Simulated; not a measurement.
# Pb2Tl4Zr2S8, r2SCAN: a self-consistent calculation at fixed positions

Program: an electronic-structure code (development build), plane waves with its own PAW datasets. The cell is a slab in vacuum. It was generated, and needn't be a real material.

## Input

Lengths are in Å, energies in eV and positions fractional. Keys for the starting density, mixing and convergence are left out.

```yaml
crystal:
  lattice:
    - [8.169912, 0.0, 0.0]
    - [-4.08091, 7.713773, 0.0]
    - [0.0, 0.0, 22.10174221]
  atoms:
    - { symbol: Pb, position: [0.675119, 0.117484, 0.46301915] }
    - { symbol: Pb, position: [0.506718, 0.256073, 0.60996312] }
    - { symbol: Tl, position: [0.677202, 0.610836, 0.47558279] }
    - { symbol: Tl, position: [0.174843, 0.600062, 0.46458571] }
    - { symbol: Tl, position: [0.511595, 0.769342, 0.60446027] }
    - { symbol: Tl, position: [0.9918, 0.749371, 0.61541493] }
    - { symbol: Zr, position: [0.174857, 0.100382, 0.4699706] }
    - { symbol: Zr, position: [0.991638, 0.246945, 0.61458858] }
    - { symbol: S, position: [0.298777, 0.382295, 0.54221862] }
    - { symbol: S, position: [0.02807, 0.855122, 0.39657416] }
    - { symbol: S, position: [0.88856, 0.986054, 0.54413309] }
    - { symbol: S, position: [0.002278, 0.22379, 0.39955089] }
    - { symbol: S, position: [0.492998, 0.265367, 0.4123299] }
    - { symbol: S, position: [0.313444, 0.973331, 0.52481482] }
    - { symbol: S, position: [0.552423, 0.820372, 0.38458507] }
    - { symbol: S, position: [0.856139, 0.398948, 0.54999643] }
kpoints:
  mp_grid: { grid: [3, 3, 1], shift: [0.0, 0.0, 0.0] }
magnetization:
  spin_polarized: false
scf:
  occupations: { method: fermi_dirac }
  lower_state_search: "off"
hamiltonian:
  pseudopotentials: { kind: paw }
  xc: r2scan
efield:
  axis: 3
  dipole_correction: true
  amplitude: 0.016
basis:
  ecutwfc: 500
```

## Result

- Free energy: -85316.6331 eV per cell, -5332.2896 eV per atom (its zero depends on the PAW datasets)
- Energy extrapolated to zero smearing: -85316.3892 eV per cell
- Valence electrons: 152
- k-points at the start of the run: 5
- Spin: not polarised

Electrons near each atom are the smooth valence density's integral over a sphere (radii in Å: Pb 1.40, Tl 1.40, Zr 1.40, S 1.32). The spheres may overlap, only waves up to 11 Å⁻¹ are summed, and the values aren't ionic charges.

| Atom | Electrons |
|---|---|
| Pb 1 | 11.92 |
| Pb 2 | 11.86 |
| Tl 3 | 11.14 |
| Tl 4 | 11.12 |
| Tl 5 | 11.13 |
| Tl 6 | 11.15 |
| Zr 7 | 10.08 |
| Zr 8 | 9.84 |
| S 9 | 5.28 |
| S 10 | 5.10 |
| S 11 | 5.34 |
| S 12 | 5.13 |
| S 13 | 5.21 |
| S 14 | 5.43 |
| S 15 | 4.94 |
| S 16 | 5.28 |

Long-wave Fourier components of the smooth valence density, as its integral over the cell times exp(-iG·r), in electrons:

| h k l | d, Å | Re | Im |
|---|---|---|---|
| 0 0 1 | 22.102 | -131 | 14.2 |
| 0 0 2 | 11.051 | 79.6 | -18.2 |
| 0 1 0 | 7.714 | 8.90 | -7.07 |
| 0 0 3 | 7.367 | -22.8 | 8.60 |
| 0 1 1 | 7.283 | -6.02 | 3.35 |
| 0 1 -1 | 7.283 | -8.34 | 10.1 |
| 1 0 0 | 7.222 | 1.07 | 2.46 |
| 1 -1 0 | 7.218 | 2.11 | -1.46 |
| 1 0 1 | 6.864 | -1.75 | -0.84 |
| 1 0 -1 | 6.864 | 0.64 | -2.32 |
| 1 -1 1 | 6.862 | 1.12 | 1.09 |
| 1 -1 -1 | 6.862 | -4.58 | 1.80 |
| 0 1 2 | 6.325 | 1.82 | -0.63 |
| 0 1 -2 | 6.325 | 4.23 | -10.8 |

This state isn't known to be the ground state.
